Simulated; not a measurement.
# H2Y2C, PBEsol: a self-consistent calculation at fixed positions

Program: an electronic-structure code (development build), plane waves with its own PAW datasets. The cell is strained, with displaced atoms. It was generated, and needn't be a real material.

## Input

Lengths are in Å, energies in eV and positions fractional. Keys for the starting density, mixing and convergence are left out.

```yaml
crystal:
  lattice:
    - [1.789126, 3.17598, 0.017197]
    - [-1.786862, 3.174673, 0.011038]
    - [0.010104, 0.026745, 6.044792]
  atoms:
    - { symbol: H, position: [0.291662, 0.296996, 0.61817] }
    - { symbol: H, position: [0.571413, 0.69683, 0.383903] }
    - { symbol: "Y", position: [0.311995, 0.339024, 0.196946] }
    - { symbol: "Y", position: [0.615963, 0.704517, 0.809584] }
    - { symbol: C, position: [0.998137, 0.955873, 0.98202] }
kpoints:
  mp_grid: { grid: [6, 6, 3], shift: [0.5, 0.0, 0.5] }
magnetization:
  spin_polarized: false
scf:
  occupations: { method: fermi_dirac }
  lower_state_search: "off"
hamiltonian:
  pseudopotentials: { kind: paw }
  xc: pbesol
basis:
  ecutwfc: 420
```

## Result

- Free energy: -7869.9170 eV per cell, -1573.9834 eV per atom (its zero depends on the PAW datasets)
- Energy extrapolated to zero smearing: -7869.9059 eV per cell
- Valence electrons: 28
- k-points at the start of the run: 54
- Spin: not polarised

Electrons near each atom are the smooth valence density's integral over a sphere (radii in Å: H 0.66, Y 1.40, C 1.06). The spheres may overlap, only waves up to 11 Å⁻¹ are summed, and the values aren't ionic charges.

| Atom | Electrons |
|---|---|
| H 1 | 0.64 |
| H 2 | 0.63 |
| Y 3 | 9.04 |
| Y 4 | 9.19 |
| C 5 | 3.86 |

Long-wave Fourier components of the smooth valence density, as its integral over the cell times exp(-iG·r), in electrons:

| h k l | d, Å | Re | Im |
|---|---|---|---|
| 0 0 1 | 6.045 | 8.42 | 0.35 |
| 1 1 0 | 3.175 | -3.90 | -0.12 |
| 1 0 0 | 3.117 | -4.50 | -1.85 |
| 0 1 0 | 3.115 | -2.44 | 1.39 |
| 0 0 2 | 3.022 | -5.48 | 0.89 |
| 1 1 1 | 2.821 | 8.13 | 1.28 |
| 1 1 -1 | 2.801 | -5.99 | -0.03 |
| 1 0 1 | 2.779 | -5.56 | -1.01 |
| 0 1 1 | 2.771 | -6.10 | 2.43 |
| 0 1 -1 | 2.767 | 8.46 | -0.33 |
| 1 0 -1 | 2.762 | 7.47 | 1.01 |
| 1 1 2 | 2.199 | 8.59 | 1.47 |
| 1 1 -2 | 2.179 | -0.52 | -0.46 |
| 1 0 2 | 2.178 | 0.07 | -0.15 |

This state isn't known to be the ground state.
